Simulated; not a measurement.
# Co2Sn2Ag4S8, r2SCAN: a self-consistent calculation at fixed positions

Program: an electronic-structure code (development build), plane waves with its own PAW datasets. The cell is a slab in vacuum. It was generated, and needn't be a real material.

## Input

Lengths are in Å, energies in eV and positions fractional. Keys for the starting density, mixing and convergence are left out.

```yaml
crystal:
  lattice:
    - [5.671944, 0.0, 0.0]
    - [2.838778, 6.10018, 0.0]
    - [0.0, 0.0, 26.27756312]
  atoms:
    - { symbol: Co, position: [0.902455, 0.113204, 0.34274754] }
    - { symbol: Co, position: [0.748508, 0.498691, 0.54602526] }
    - { symbol: Sn, position: [0.381254, 0.26478, 0.44279385] }
    - { symbol: Sn, position: [0.113243, 0.749309, 0.63684981] }
    - { symbol: Ag, position: [0.616418, 0.694709, 0.3947124] }
    - { symbol: Ag, position: [0.459463, 0.10781, 0.58952499] }
    - { symbol: Ag, position: [0.064615, 0.884378, 0.49387835] }
    - { symbol: Ag, position: [0.871245, 0.323255, 0.67653013] }
    - { symbol: S, position: [0.265326, 0.954021, 0.42821738] }
    - { symbol: S, position: [0.024392, 0.422174, 0.61171325] }
    - { symbol: S, position: [0.945901, 0.612801, 0.46632898] }
    - { symbol: S, position: [0.741203, 7.1e-05, 0.65126273] }
    - { symbol: S, position: [0.889133, 0.744156, 0.32346987] }
    - { symbol: S, position: [0.642634, 0.21233, 0.51618324] }
    - { symbol: S, position: [0.57184, 0.395184, 0.36532408] }
    - { symbol: S, position: [0.370483, 0.827265, 0.56191659] }
kpoints:
  mp_grid: { grid: [4, 3, 1], shift: [0.0, 0.0, 0.0] }
magnetization:
  spin_polarized: false
scf:
  occupations: { method: fermi_dirac, width: 0.035 }
  lower_state_search: "off"
hamiltonian:
  pseudopotentials: { kind: paw }
  xc: r2scan
efield:
  axis: 3
  dipole_correction: true
basis:
  ecutwfc: 500
```

## Result

- Free energy: -59996.1369 eV per cell, -3749.7586 eV per atom (its zero depends on the PAW datasets)
- Energy extrapolated to zero smearing: -59996.1046 eV per cell
- Valence electrons: 186
- k-points at the start of the run: 7
- Spin: not polarised

Electrons near each atom are the smooth valence density's integral over a sphere (radii in Å: Co 1.39, Sn 1.40, Ag 1.40, S 1.32). The spheres may overlap, only waves up to 11 Å⁻¹ are summed, and the values aren't ionic charges.

| Atom | Electrons |
|---|---|
| Co 1 | 16.16 |
| Co 2 | 16.36 |
| Sn 3 | 12.20 |
| Sn 4 | 12.45 |
| Ag 5 | 18.36 |
| Ag 6 | 18.45 |
| Ag 7 | 18.38 |
| Ag 8 | 18.13 |
| S 9 | 5.57 |
| S 10 | 5.61 |
| S 11 | 5.31 |
| S 12 | 5.75 |
| S 13 | 5.03 |
| S 14 | 5.45 |
| S 15 | 5.43 |
| S 16 | 5.45 |

Long-wave Fourier components of the smooth valence density, as its integral over the cell times exp(-iG·r), in electrons:

| h k l | d, Å | Re | Im |
|---|---|---|---|
| 0 0 1 | 26.278 | -143 | 8.86 |
| 0 0 2 | 13.139 | 48.8 | -9.60 |
| 0 0 3 | 8.759 | 24.4 | 3.49 |
| 0 0 4 | 6.569 | -36.4 | 0.79 |
| 0 1 0 | 6.100 | 8.58 | -4.71 |
| 0 1 1 | 5.942 | 4.62 | -7.75 |
| 0 1 -1 | 5.942 | -18.8 | 5.18 |
| 0 1 2 | 5.533 | -9.42 | 16.0 |
| 0 1 -2 | 5.533 | 16.0 | 7.76 |
| 0 0 5 | 5.255 | 6.32 | 2.02 |
| 1 1 0 | 5.144 | 13.4 | -13.7 |
| 1 0 0 | 5.142 | 12.2 | 27.1 |
| 1 1 1 | 5.048 | -4.83 | 2.01 |
| 1 1 -1 | 5.048 | -7.90 | 15.0 |

This state isn't known to be the ground state.
